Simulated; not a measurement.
# LaB2Co2, PBE +U: a self-consistent calculation at fixed positions

Program: an electronic-structure code (development build), plane waves with its own PAW datasets. The cell is a crystal's, with a point defect. It was generated, and needn't be a real material.

## Input

Lengths are in Å, energies in eV and positions fractional. Keys for the starting density, mixing and convergence are left out.

```yaml
crystal:
  lattice:
    - [0.011526, 3.67443, 0.001792]
    - [3.632464, 0.011526, -0.009236]
    - [1.835041, 1.840446, -5.157263]
  atoms:
    - { symbol: La, position: [0.005119, 0.000187, 0.992205] }
    - { symbol: B, position: [0.750664, 0.257257, 0.496325] }
    - { symbol: Co, position: [0.253409, 0.762522, 0.496822] }
    - { symbol: Co, position: [0.374868, 0.360071, 0.244772] }
    - { symbol: B, position: [0.617609, 0.637367, 0.751949] }
kpoints:
  mp_grid: { grid: [5, 5, 4], shift: [0.5, 0.5, 0.5] }
magnetization:
  spin_polarized: false
scf:
  occupations: { method: cold, width: 0.054 }
  lower_state_search: "off"
hamiltonian:
  pseudopotentials: { kind: paw }
  xc: pbe
  hubbard:
    projectors: all-electron-ortho-atomic
    sites: [{ species: Co, l: d, u: 4.38, j: 0.73 }]
basis:
  ecutwfc: 420
```

## Result

- Free energy: -16807.1357 eV per cell, -3361.4271 eV per atom (its zero depends on the PAW datasets)
- Energy extrapolated to zero smearing: -16807.1355 eV per cell
- Valence electrons: 51
- k-points at the start of the run: 50
- Spin: not polarised

Electrons near each atom are the smooth valence density's integral over a sphere (radii in Å: La 1.40, B 1.15, Co 1.39). The spheres may overlap, only waves up to 11 Å⁻¹ are summed, and the values aren't ionic charges.

| Atom | Electrons |
|---|---|
| La 1 | 8.38 |
| B 2 | 2.41 |
| Co 3 | 16.97 |
| Co 4 | 17.12 |
| B 5 | 2.53 |

Eigenvalues of the Hubbard occupation matrices (for one spin):

- Co 3 3d: 0.68 0.74 0.77 0.87 0.90
- Co 4 3d: 0.67 0.73 0.84 0.87 0.89

Long-wave Fourier components of the smooth valence density, as its integral over the cell times exp(-iG·r), in electrons:

| h k l | d, Å | Re | Im |
|---|---|---|---|
| 0 0 1 | 5.154 | -9.41 | -12.9 |
| 1 0 0 | 3.462 | -6.05 | -20.5 |
| 1 0 1 | 3.460 | -5.94 | 20.0 |
| 0 1 1 | 3.431 | -7.75 | -4.40 |
| 0 1 0 | 3.420 | -3.76 | 2.68 |
| 1 1 1 | 2.591 | 2.97 | 2.45 |
| 0 0 2 | 2.577 | 2.80 | 0.08 |
| 1 -1 0 | 2.575 | 2.95 | -1.74 |
| 1 0 -1 | 2.511 | 11.6 | 2.64 |
| 1 0 2 | 2.508 | 11.1 | -2.36 |
| 0 1 2 | 2.502 | 10.5 | 19.2 |
| 0 1 -1 | 2.490 | 10.9 | -17.4 |
| 1 1 2 | 2.318 | 15.5 | -10.4 |
| 1 1 0 | 2.312 | 12.7 | 8.79 |

This state isn't known to be the ground state.
